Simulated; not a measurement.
# Te12Ta6, r2SCAN: a self-consistent calculation at fixed positions

Program: an electronic-structure code (development build), plane waves with its own PAW datasets. The cell is disordered. It was generated, and needn't be a real material.

## Input

Lengths are in Å, energies in eV and positions fractional. Keys for the starting density, mixing and convergence are left out.

```yaml
crystal:
  lattice:
    - [7.45302, -0.150774, 0.019392]
    - [0.688926, 8.126724, 0.043116]
    - [0.95989, -1.513067, 8.030332]
  atoms:
    - { symbol: Te, position: [0.311192, 0.709814, 0.407374] }
    - { symbol: Te, position: [0.632023, 0.829155, 0.098654] }
    - { symbol: Te, position: [0.96698, 0.146665, 0.154635] }
    - { symbol: Te, position: [0.753793, 0.501492, 0.136703] }
    - { symbol: Ta, position: [0.021753, 0.006133, 0.476733] }
    - { symbol: Ta, position: [0.811432, 0.223223, 0.829109] }
    - { symbol: Ta, position: [0.287213, 0.616047, 0.750429] }
    - { symbol: Ta, position: [0.101493, 0.775898, 0.118269] }
    - { symbol: Te, position: [0.077244, 0.362364, 0.585344] }
    - { symbol: Te, position: [0.360111, 0.129449, 0.632169] }
    - { symbol: Te, position: [0.649514, 0.061556, 0.369269] }
    - { symbol: Te, position: [0.423895, 0.311372, 0.238915] }
    - { symbol: Ta, position: [0.69839, 0.421434, 0.482424] }
    - { symbol: Ta, position: [0.905682, 0.830067, 0.792368] }
    - { symbol: Te, position: [0.182986, 0.329929, 0.941513] }
    - { symbol: Te, position: [0.64429, 0.567017, 0.841804] }
    - { symbol: Te, position: [0.460703, 0.065574, 0.938734] }
    - { symbol: Te, position: [0.066712, 0.474305, 0.286458] }
kpoints:
  mp_grid: { grid: [3, 3, 3], shift: [0.0, 0.5, 0.0] }
magnetization:
  spin_polarized: false
scf:
  occupations: { method: fermi_dirac }
  lower_state_search: "off"
hamiltonian:
  pseudopotentials: { kind: paw }
  xc: r2scan
basis:
  ecutwfc: 500
```

## Result

- Free energy: -143583.5187 eV per cell, -7976.8621 eV per atom (its zero depends on the PAW datasets)
- Energy extrapolated to zero smearing: -143583.2609 eV per cell
- Valence electrons: 270
- k-points at the start of the run: 14
- Spin: not polarised

Electrons near each atom are the smooth valence density's integral over a sphere (radii in Å: Te 1.40, Ta 1.40). The spheres may overlap, only waves up to 11 Å⁻¹ are summed, and the values aren't ionic charges.

| Atom | Electrons |
|---|---|
| Te 1 | 14.10 |
| Te 2 | 14.27 |
| Te 3 | 14.17 |
| Te 4 | 14.26 |
| Ta 5 | 10.81 |
| Ta 6 | 10.82 |
| Ta 7 | 10.82 |
| Ta 8 | 10.76 |
| Te 9 | 14.24 |
| Te 10 | 14.18 |
| Te 11 | 14.21 |
| Te 12 | 14.20 |
| Ta 13 | 10.85 |
| Ta 14 | 10.74 |
| Te 15 | 14.21 |
| Te 16 | 14.29 |
| Te 17 | 14.15 |
| Te 18 | 14.31 |

Long-wave Fourier components of the smooth valence density, as the integral over the cell of the density times exp(-iG·r), in electrons:

| h k l | d, Å | Re | Im |
|---|---|---|---|
| 0 0 1 | 8.035 | 12.1 | -15.6 |
| 0 1 0 | 8.009 | -13.1 | -28.3 |
| 1 0 0 | 7.370 | 5.77 | -1.10 |
| 0 1 -1 | 6.256 | -0.60 | 7.16 |
| 1 0 1 | 5.841 | 1.92 | 14.3 |
| 1 1 0 | 5.675 | -13.3 | -0.43 |
| 0 1 1 | 5.227 | 0.80 | 10.2 |
| 1 -1 0 | 5.203 | -5.68 | 10.1 |
| 1 0 -1 | 5.097 | -13.9 | 22.8 |
| 1 -1 1 | 4.861 | 23.5 | 10.8 |
| 1 1 -1 | 4.683 | -28.5 | -1.36 |
| 1 1 1 | 4.589 | -11.9 | -11.9 |
| 0 0 2 | 4.018 | -6.85 | 4.72 |
| 0 2 0 | 4.005 | 3.31 | -5.87 |

This state isn't known to be the ground state.
